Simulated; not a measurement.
# In3La, a composed functional: a self-consistent calculation at fixed positions

Program: an electronic-structure code (development build), plane waves with its own PAW datasets. The cell is a known structure type with other elements put in, at an estimated volume, with no exact symmetry. It was generated, and needn't be a real material.

## Input

Lengths are in Å, energies in eV and positions fractional. Keys for the starting density, mixing and convergence are left out.

```yaml
crystal:
  lattice:
    - [4.68321223, -0.02616604, -0.02224978]
    - [-0.02616604, 4.71464343, -0.04908522]
    - [-0.02224978, -0.04908522, 4.72936303]
  atoms:
    - { symbol: In, position: [0.972186, 0.514479, 0.436432] }
    - { symbol: In, position: [0.503305, 0.987977, 0.547316] }
    - { symbol: In, position: [0.481594, 0.455157, 0.014711] }
    - { symbol: La, position: [0.969347, 0.997581, 0.044876] }
kpoints:
  mp_grid: { grid: [4, 4, 4], shift: [0.5, 0.5, 0.0] }
magnetization:
  spin_polarized: false
scf:
  occupations: { method: fermi_dirac, width: 0.0896 }
  lower_state_search: "off"
hamiltonian:
  pseudopotentials: { kind: paw }
  xc: { exchange: { rpw86: 0.35, b88: 0.65 }, correlation: pbe }
basis:
  ecutwfc: 420
```

## Result

- Free energy: -23169.0886 eV per cell, -5792.2721 eV per atom (its zero depends on the PAW datasets)
- Energy extrapolated to zero smearing: -23169.0641 eV per cell
- Valence electrons: 50
- k-points at the start of the run: 32
- Spin: not polarised

Electrons near each atom are the smooth valence density's integral over a sphere (radii in Å: In 1.40, La 1.40). The spheres may overlap, only waves up to 11 Å⁻¹ are summed, and the values aren't ionic charges.

| Atom | Electrons |
|---|---|
| In 1 | 11.54 |
| In 2 | 11.48 |
| In 3 | 11.51 |
| La 4 | 8.34 |

Long-wave Fourier components of the smooth valence density, as its integral over the cell times exp(-iG·r), in electrons:

| h k l | d, Å | Re | Im |
|---|---|---|---|
| 0 0 1 | 4.728 | -2.20 | -3.89 |
| 0 1 0 | 4.714 | -2.70 | -1.03 |
| 1 0 0 | 4.683 | -3.35 | 2.14 |
| 0 1 -1 | 3.374 | -3.62 | -8.59 |
| 1 0 -1 | 3.343 | -4.05 | 4.57 |
| 1 -1 0 | 3.341 | -3.44 | -1.89 |
| 1 0 1 | 3.311 | -2.71 | -7.64 |
| 0 1 1 | 3.304 | -3.81 | 1.51 |
| 1 1 0 | 3.304 | -4.28 | 3.00 |
| 1 -1 1 | 2.739 | 21.8 | -0.49 |
| 1 1 -1 | 2.736 | 22.1 | 5.03 |
| 1 -1 -1 | 2.719 | 23.3 | 1.38 |
| 1 1 1 | 2.681 | 22.2 | 3.32 |
| 0 0 2 | 2.364 | 16.8 | -1.44 |

This state isn't known to be the ground state.
